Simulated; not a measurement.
# Os2Cl7Rb3, LDA: a self-consistent calculation at fixed positions

Program: an electronic-structure code (development build), plane waves with its own PAW datasets. The cell is a known structure type with other elements put in, at an estimated volume. It was generated, and needn't be a real material.

## Input

Lengths are in Å, energies in eV and positions fractional. Keys for the starting density, mixing and convergence are left out.

```yaml
crystal:
  lattice:
    - [0.0, 5.050822, 0.0]
    - [5.050822, 0.0, 0.0]
    - [2.525411, 2.525411, -12.974925]
  atoms:
    - { symbol: Os, position: [0.4, 0.4, 0.2] }
    - { symbol: Os, position: [0.6, 0.6, 0.8] }
    - { symbol: Cl, position: [0.6, 0.1, 0.8] }
    - { symbol: Cl, position: [0.1, 0.6, 0.8] }
    - { symbol: Cl, position: [0.4, 0.9, 0.2] }
    - { symbol: Cl, position: [0.9, 0.4, 0.2] }
    - { symbol: Cl, position: [0.295, 0.295, 0.41] }
    - { symbol: Cl, position: [0.705, 0.705, 0.59] }
    - { symbol: Cl, position: [0.5, 0.5, 0.0] }
    - { symbol: Rb, position: [0.0, 0.0, 0.0] }
    - { symbol: Rb, position: [0.18, 0.18, 0.64] }
    - { symbol: Rb, position: [0.82, 0.82, 0.36] }
kpoints:
  mp_grid: { grid: [4, 4, 2], shift: [0.0, 0.0, 0.0] }
magnetization:
  spin_polarized: false
scf:
  occupations: { method: fermi_dirac }
  lower_state_search: "off"
hamiltonian:
  pseudopotentials: { kind: paw }
  xc: lda
basis:
  ecutwfc: 420
```

## Result

- Free energy: -39065.8266 eV per cell, -3255.4855 eV per atom (its zero depends on the PAW datasets)
- Energy extrapolated to zero smearing: -39065.6574 eV per cell
- Valence electrons: 108
- k-points at the start of the run: 14
- Spin: not polarised

Electrons near each atom are the smooth valence density's integral over a sphere (radii in Å: Os 1.40, Cl 1.28, Rb 1.40). The spheres may overlap, only waves up to 11 Å⁻¹ are summed, and the values aren't ionic charges.

| Atom | Electrons |
|---|---|
| Os 1 | 14.47 |
| Os 2 | 14.47 |
| Cl 3 | 6.21 |
| Cl 4 | 6.21 |
| Cl 5 | 6.21 |
| Cl 6 | 6.21 |
| Cl 7 | 6.12 |
| Cl 8 | 6.12 |
| Cl 9 | 6.17 |
| Rb 10 | 7.41 |
| Rb 11 | 7.45 |
| Rb 12 | 7.45 |

Long-wave Fourier components of the smooth valence density, as its integral over the cell times exp(-iG·r), in electrons:

| h k l | d, Å | Re | Im |
|---|---|---|---|
| 0 0 1 | 12.975 | 10.8 | 0.00 |
| 0 0 2 | 6.487 | -26.3 | 0.00 |
| 0 1 0 | 4.958 | -17.1 | 0.00 |
| 0 1 1 | 4.958 | -17.1 | 0.00 |
| 1 0 0 | 4.958 | -17.1 | 0.00 |
| 1 0 1 | 4.958 | -17.1 | 0.00 |
| 0 1 2 | 4.362 | 4.37 | 0.00 |
| 0 1 -1 | 4.362 | 4.37 | 0.00 |
| 1 0 2 | 4.362 | 4.37 | 0.00 |
| 1 0 -1 | 4.362 | 4.37 | 0.00 |
| 0 0 3 | 4.325 | -12.9 | 0.00 |
| 0 1 3 | 3.620 | 21.5 | 0.00 |
| 0 1 -2 | 3.620 | 21.5 | 0.00 |
| 1 0 3 | 3.620 | 21.5 | 0.00 |

This state isn't known to be the ground state.
